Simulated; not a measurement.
# Rh3YSi, PBE: a self-consistent calculation at fixed positions

Program: an electronic-structure code (development build), plane waves with its own PAW datasets. The cell is a known structure type with other elements put in, then strained and with its atoms displaced. It was generated, and needn't be a real material.

## Input

Lengths are in Å, energies in eV and positions fractional. Keys for the starting density, mixing and convergence are left out.

```yaml
crystal:
  lattice:
    - [4.243492, 0.069203, -0.009059]
    - [0.069203, 4.267508, -0.038216]
    - [-0.009059, -0.038216, 4.198287]
  atoms:
    - { symbol: Rh, position: [0.005881, 0.48168, 0.475984] }
    - { symbol: Rh, position: [0.512976, 0.987912, 0.510646] }
    - { symbol: Rh, position: [0.475319, 0.523053, 0.010837] }
    - { symbol: "Y", position: [0.988549, 0.011053, 0.992447] }
    - { symbol: Si, position: [0.48214, 0.496706, 0.528881] }
kpoints:
  mp_grid: { grid: [4, 4, 4], shift: [0.5, 0.5, 0.5] }
magnetization:
  spin_polarized: false
scf:
  occupations: { method: fermi_dirac }
  lower_state_search: "off"
hamiltonian:
  pseudopotentials: { kind: paw }
  xc: pbe
basis:
  ecutwfc: 420
```

## Result

- Free energy: -23694.9998 eV per cell, -4739.0000 eV per atom (its zero depends on the PAW datasets)
- Energy extrapolated to zero smearing: -23694.9949 eV per cell
- Valence electrons: 66
- k-points at the start of the run: 32
- Spin: not polarised

Electrons near each atom are the smooth valence density's integral over a sphere (radii in Å: Rh 1.40, Y 1.40, Si 1.40). The spheres may overlap, only waves up to 11 Å⁻¹ are summed, and the values aren't ionic charges.

| Atom | Electrons |
|---|---|
| Rh 1 | 16.75 |
| Rh 2 | 16.72 |
| Rh 3 | 16.80 |
| Y 4 | 8.95 |
| Si 5 | 6.17 |

Long-wave Fourier components of the smooth valence density, as its integral over the cell times exp(-iG·r), in electrons:

| h k l | d, Å | Re | Im |
|---|---|---|---|
| 0 1 0 | 4.265 | -8.11 | 0.87 |
| 1 0 0 | 4.242 | -8.07 | -1.21 |
| 0 0 1 | 4.198 | -8.05 | -1.27 |
| 1 1 0 | 3.058 | -4.39 | -0.49 |
| 0 1 -1 | 3.019 | -4.34 | -1.47 |
| 1 0 -1 | 2.990 | -4.03 | -0.02 |
| 1 0 1 | 2.978 | -4.49 | -3.19 |
| 0 1 1 | 2.965 | -4.58 | 4.63 |
| 1 -1 0 | 2.960 | -4.70 | 7.30 |
| 1 1 -1 | 2.490 | 30.3 | 0.21 |
| 1 1 1 | 2.453 | 29.5 | 1.07 |
| 1 -1 1 | 2.430 | 29.0 | 0.80 |
| 1 -1 -1 | 2.408 | 28.2 | -0.08 |
| 0 2 0 | 2.133 | 24.8 | 0.26 |

This state isn't known to be the ground state.
